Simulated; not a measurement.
# P8Au2Rb2, r2SCAN: a self-consistent calculation at fixed positions

Program: an electronic-structure code (development build), plane waves with its own PAW datasets. The cell is a known structure type with other elements put in, at an estimated volume. It was generated, and needn't be a real material.

## Input

Lengths are in Å, energies in eV and positions fractional. Keys for the starting density, mixing and convergence are left out.

```yaml
crystal:
  lattice:
    - [5.798001, 0.0, 5.725171]
    - [0.0, 5.601028, 0.0]
    - [-3.485067, 0.0, 5.725171]
  atoms:
    - { symbol: P, position: [0.1183, 0.9835, 0.26] }
    - { symbol: P, position: [0.3817, 0.4835, 0.24] }
    - { symbol: P, position: [0.8817, 0.0165, 0.74] }
    - { symbol: P, position: [0.6183, 0.5165, 0.76] }
    - { symbol: P, position: [0.1691, 0.2949, 0.8728] }
    - { symbol: P, position: [0.3309, 0.7949, 0.6272] }
    - { symbol: P, position: [0.8309, 0.7051, 0.1272] }
    - { symbol: P, position: [0.6691, 0.2051, 0.3728] }
    - { symbol: Au, position: [0.0, 0.0, 0.0] }
    - { symbol: Au, position: [0.5, 0.5, 0.5] }
    - { symbol: Rb, position: [0.0, 0.5, 0.5] }
    - { symbol: Rb, position: [0.5, 0.0, 0.0] }
kpoints:
  mp_grid: { grid: [3, 3, 3], shift: [0.0, 0.5, 0.0] }
magnetization:
  spin_polarized: false
scf:
  occupations: { method: gaussian, width: 0.0606 }
  lower_state_search: "off"
hamiltonian:
  pseudopotentials: { kind: paw }
  xc: r2scan
basis:
  ecutwfc: 500
```

## Result

- Free energy: -38943.5250 eV per cell, -3245.2938 eV per atom (its zero depends on the PAW datasets)
- Energy extrapolated to zero smearing: -38943.5188 eV per cell
- Valence electrons: 96
- k-points at the start of the run: 10
- Spin: not polarised

Electrons near each atom are the smooth valence density's integral over a sphere (radii in Å: P 1.39, Au 1.40, Rb 1.40). The spheres may overlap, only waves up to 11 Å⁻¹ are summed, and the values aren't ionic charges.

| Atom | Electrons |
|---|---|
| P 1 | 4.38 |
| P 2 | 4.38 |
| P 3 | 4.38 |
| P 4 | 4.38 |
| P 5 | 4.33 |
| P 6 | 4.33 |
| P 7 | 4.33 |
| P 8 | 4.33 |
| Au 9 | 18.66 |
| Au 10 | 18.66 |
| Rb 11 | 7.53 |
| Rb 12 | 7.53 |

Long-wave Fourier components of the smooth valence density, as its integral over the cell times exp(-iG·r), in electrons:

| h k l | d, Å | Re | Im |
|---|---|---|---|
| 1 0 1 | 5.725 | 22.4 | 0.00 |
| 1 1 0 | 4.575 | 25.5 | 0.00 |
| 1 -1 0 | 4.575 | 25.5 | 0.00 |
| 1 0 -1 | 4.550 | 22.2 | 0.00 |
| 0 1 1 | 4.249 | 37.9 | 0.00 |
| 0 1 -1 | 4.249 | 37.9 | 0.00 |
| 1 1 1 | 4.004 | -1.98 | 0.00 |
| 1 -1 1 | 4.004 | 1.98 | 0.00 |
| 2 0 0 | 3.965 | 34.4 | 0.00 |
| 1 1 -1 | 3.531 | -9.10 | 0.00 |
| 1 -1 -1 | 3.531 | 9.10 | 0.00 |
| 0 0 2 | 3.261 | 25.9 | 0.00 |
| 2 1 0 | 3.236 | -5.53 | 0.00 |
| 2 -1 0 | 3.236 | 5.53 | 0.00 |

This state isn't known to be the ground state.
